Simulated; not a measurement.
# Cu4Sb4Er3, r2SCAN: a self-consistent calculation at fixed positions

Program: an electronic-structure code (development build), plane waves with its own PAW datasets. The cell is a known structure type with other elements put in, at an estimated volume. It was generated, and needn't be a real material.

## Input

Lengths are in Å, energies in eV and positions fractional. Keys for the starting density, mixing and convergence are left out.

```yaml
crystal:
  lattice:
    - [0.0, 0.0, 4.497626]
    - [0.0, -7.154132, 0.0]
    - [7.467701, 3.577066, -2.248813]
  atoms:
    - { symbol: Cu, position: [0.3282, 0.1402, 0.6564] }
    - { symbol: Cu, position: [0.6718, 0.8598, 0.3436] }
    - { symbol: Cu, position: [0.3282, 0.5162, 0.6564] }
    - { symbol: Cu, position: [0.6718, 0.4838, 0.3436] }
    - { symbol: Sb, position: [0.5, 0.809, 0.0] }
    - { symbol: Sb, position: [0.5, 0.191, 0.0] }
    - { symbol: Sb, position: [0.212, 0.712, 0.424] }
    - { symbol: Sb, position: [0.788, 0.288, 0.576] }
    - { symbol: Er, position: [0.0, 0.5, 0.0] }
    - { symbol: Er, position: [0.133, 0.133, 0.266] }
    - { symbol: Er, position: [0.867, 0.867, 0.734] }
kpoints:
  mp_grid: { grid: [4, 3, 3], shift: [0.0, 0.0, 0.5] }
magnetization:
  spin_polarized: false
scf:
  occupations: { method: fermi_dirac }
hamiltonian:
  pseudopotentials: { kind: paw }
  xc: r2scan
basis:
  ecutwfc: 500
```

## Result

- Free energy: -88818.4229 eV per cell, -8074.4021 eV per atom (its zero depends on the PAW datasets)
- Energy extrapolated to zero smearing: -88817.8450 eV per cell
- Valence electrons: 202
- k-points at the start of the run: 19 (the crystal's symmetry wasn't imposed)
- Spin: not polarised

Electrons near each atom are the smooth valence density's integral over a sphere (radii in Å: Cu 1.40, Sb 1.40, Er 1.40). The spheres may overlap, only waves up to 11 Å⁻¹ are summed, and the values aren't ionic charges.

| Atom | Electrons |
|---|---|
| Cu 1 | 18.49 |
| Cu 2 | 18.49 |
| Cu 3 | 18.49 |
| Cu 4 | 18.49 |
| Sb 5 | 13.31 |
| Sb 6 | 13.31 |
| Sb 7 | 13.26 |
| Sb 8 | 13.26 |
| Er 9 | 20.00 |
| Er 10 | 19.98 |
| Er 11 | 19.98 |

Long-wave Fourier components of the smooth valence density, as its integral over the cell times exp(-iG·r), in electrons:

| h k l | d, Å | Re | Im |
|---|---|---|---|
| 0 0 1 | 7.468 | -21.0 | 0.00 |
| 0 1 0 | 6.452 | -2.77 | 0.00 |
| 0 1 -1 | 6.452 | -2.77 | 0.00 |
| 1 0 0 | 4.307 | -7.60 | 0.00 |
| 1 0 -1 | 4.307 | -7.60 | 0.00 |
| 0 1 1 | 4.086 | 2.42 | 0.00 |
| 0 1 -2 | 4.086 | 2.42 | 0.00 |
| 1 1 -1 | 3.808 | 12.0 | 0.00 |
| 1 -1 0 | 3.808 | 12.0 | 0.00 |
| 0 0 2 | 3.734 | -7.20 | 0.00 |
| 0 2 -1 | 3.577 | 8.99 | 0.00 |
| 1 1 0 | 3.392 | -21.4 | 0.00 |
| 1 1 -2 | 3.392 | -21.4 | 0.00 |
| 1 -1 1 | 3.392 | -21.4 | 0.00 |

This state isn't known to be the ground state.
